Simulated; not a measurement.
# Au4Y2Si4, HSE06: a self-consistent calculation at fixed positions

Program: an electronic-structure code (development build), plane waves with its own PAW datasets. The cell is a known structure type with other elements put in, at an estimated volume. It was generated, and needn't be a real material.

## Input

Lengths are in Å, energies in eV and positions fractional. Keys for the starting density, mixing and convergence are left out.

```yaml
crystal:
  lattice:
    - [4.220351, 0.0, 0.0]
    - [0.0, 4.220351, 0.0]
    - [0.0, 0.0, 10.07412]
  atoms:
    - { symbol: Au, position: [0.75, 0.25, 0.0] }
    - { symbol: Au, position: [0.25, 0.75, 0.0] }
    - { symbol: Au, position: [0.25, 0.25, 0.626] }
    - { symbol: Au, position: [0.75, 0.75, 0.374] }
    - { symbol: "Y", position: [0.25, 0.25, 0.252] }
    - { symbol: "Y", position: [0.75, 0.75, 0.748] }
    - { symbol: Si, position: [0.75, 0.25, 0.5] }
    - { symbol: Si, position: [0.25, 0.75, 0.5] }
    - { symbol: Si, position: [0.25, 0.25, 0.867] }
    - { symbol: Si, position: [0.75, 0.75, 0.133] }
kpoints:
  mp_grid: { grid: [3, 3, 1], shift: [0, 0, 0] }
magnetization:
  spin_polarized: false
scf:
  occupations: { method: methfessel_paxton, width: 0.0166 }
hamiltonian:
  pseudopotentials: { kind: paw }
  xc: hse06
basis:
  ecutwfc: 420
```

## Result

The hybrid ran on the mesh above. Its free energy and density were then corrected to a 4×4×2 mesh, by adding the change that a PBE run showed between the two meshes.

- Free energy: -62861.4550 eV per cell, -6286.1455 eV per atom (its zero depends on the PAW datasets)
- Valence electrons: 114
- k-points at the start of the run: 3
- Spin: not polarised

Electrons near each atom are the smooth valence density's integral over a sphere (radii in Å: Au 1.40, Y 1.40, Si 1.40). The spheres may overlap, only waves up to 11 Å⁻¹ are summed, and the values aren't ionic charges.

| Atom | Electrons |
|---|---|
| Au 1 | 18.16 |
| Au 2 | 18.16 |
| Au 3 | 18.33 |
| Au 4 | 18.33 |
| Y 5 | 8.75 |
| Y 6 | 8.75 |
| Si 7 | 3.65 |
| Si 8 | 3.65 |
| Si 9 | 3.70 |
| Si 10 | 3.70 |

Long-wave Fourier components of the smooth valence density, as the integral over the cell of the density times exp(-iG·r), in electrons:

| h k l | d, Å | Re | Im |
|---|---|---|---|
| 0 0 1 | 10.074 | 8.21 | 0.00 |
| 0 0 2 | 5.037 | 19.7 | 0.00 |
| 0 1 1 | 3.893 | 9.48 | 0.00 |
| 0 1 -1 | 3.893 | -9.48 | 0.00 |
| 1 0 1 | 3.893 | 9.48 | 0.00 |
| 1 0 -1 | 3.893 | -9.48 | 0.00 |
| 0 0 3 | 3.358 | 39.3 | 0.00 |
| 0 1 2 | 3.235 | -22.1 | 0.00 |
| 0 1 -2 | 3.235 | 22.1 | 0.00 |
| 1 0 2 | 3.235 | -22.1 | 0.00 |
| 1 0 -2 | 3.235 | 22.1 | 0.00 |
| 1 1 0 | 2.984 | -10.1 | 0.00 |
| 1 -1 0 | 2.984 | 10.1 | 0.00 |
| 1 1 1 | 2.861 | 35.2 | 0.00 |

This state isn't known to be the ground state.
